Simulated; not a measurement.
# P2Eu2Au2, PBE: a self-consistent calculation at fixed positions

Program: an electronic-structure code (development build), plane waves with its own PAW datasets. The cell matches entry 7209386 of the Crystallography Open Database, at 0.964 times its volume per atom.

## Input

Lengths are in Å, energies in eV and positions fractional. Keys for the starting density, mixing and convergence are left out.

```yaml
crystal:
  lattice:
    - [4.26001723, 0.0, 0.0]
    - [-2.13000861, 3.68928554, 0.0]
    - [0.0, 0.0, 8.15655513]
  atoms:
    - { symbol: P, position: [0.3333, 0.6667, 0.25] }
    - { symbol: P, position: [0.6666, 0.3333, 0.75] }
    - { symbol: Eu, position: [0.0, 0.0, 0.0] }
    - { symbol: Eu, position: [0.0, 0.0, 0.5] }
    - { symbol: Au, position: [0.3333, 0.6667, 0.75] }
    - { symbol: Au, position: [0.6666, 0.3333, 0.25] }
kpoints:
  mp_grid: { grid: [5, 5, 3], shift: [0.0, 0.0, 0.0] }
magnetization:
  spin_polarized: true
scf:
  occupations: { method: fermi_dirac, width: 0.1259 }
hamiltonian:
  pseudopotentials: { kind: paw }
  xc: pbe
basis:
  ecutwfc: 420
```

## Result

- Free energy: -45348.7525 eV per cell, -7558.1254 eV per atom (its zero depends on the PAW datasets)
- Energy extrapolated to zero smearing: -45348.6118 eV per cell
- Valence electrons: 82
- k-points at the start of the run: 18
- Spin: collinear
- Total spin moment of the cell: about 14.0 μB

Electrons near each atom are the smooth valence density's integral over a sphere (radii in Å: P 1.39, Eu 1.40, Au 1.40). The spheres may overlap, only waves up to 11 Å⁻¹ are summed, and the values aren't ionic charges. The spin moments are the program's own, from other spheres that don't overlap.

| Atom | Electrons | Spin moment, μB |
|---|---|---|
| P 1 | 4.72 | -0.04 |
| P 2 | 4.72 | -0.04 |
| Eu 3 | 14.80 | 6.74 |
| Eu 4 | 14.80 | 6.74 |
| Au 5 | 18.08 | -0.01 |
| Au 6 | 18.08 | -0.01 |

Long-wave Fourier components of the smooth valence density, as its integral over the cell times exp(-iG·r), in electrons:

| h k l | d, Å | Re | Im |
|---|---|---|---|
| 0 0 2 | 4.078 | -10.4 | 0.00 |
| 0 1 0 | 3.689 | 6.48 | 0.00 |
| 1 0 0 | 3.689 | 6.47 | -0.01 |
| 1 -1 0 | 3.689 | 6.47 | -0.01 |
| 0 1 1 | 3.361 | -18.3 | 0.00 |
| 0 1 -1 | 3.361 | 18.3 | 0.00 |
| 1 0 1 | 3.361 | 18.3 | 0.01 |
| 1 0 -1 | 3.361 | -18.3 | -0.01 |
| 1 -1 1 | 3.361 | -18.3 | -0.01 |
| 1 -1 -1 | 3.361 | 18.3 | 0.01 |
| 0 1 2 | 2.736 | 29.9 | 0.00 |
| 0 1 -2 | 2.736 | 29.9 | 0.00 |
| 1 0 2 | 2.736 | 29.9 | 0.00 |
| 1 0 -2 | 2.736 | 29.9 | 0.00 |

This state isn't known to be the ground state.
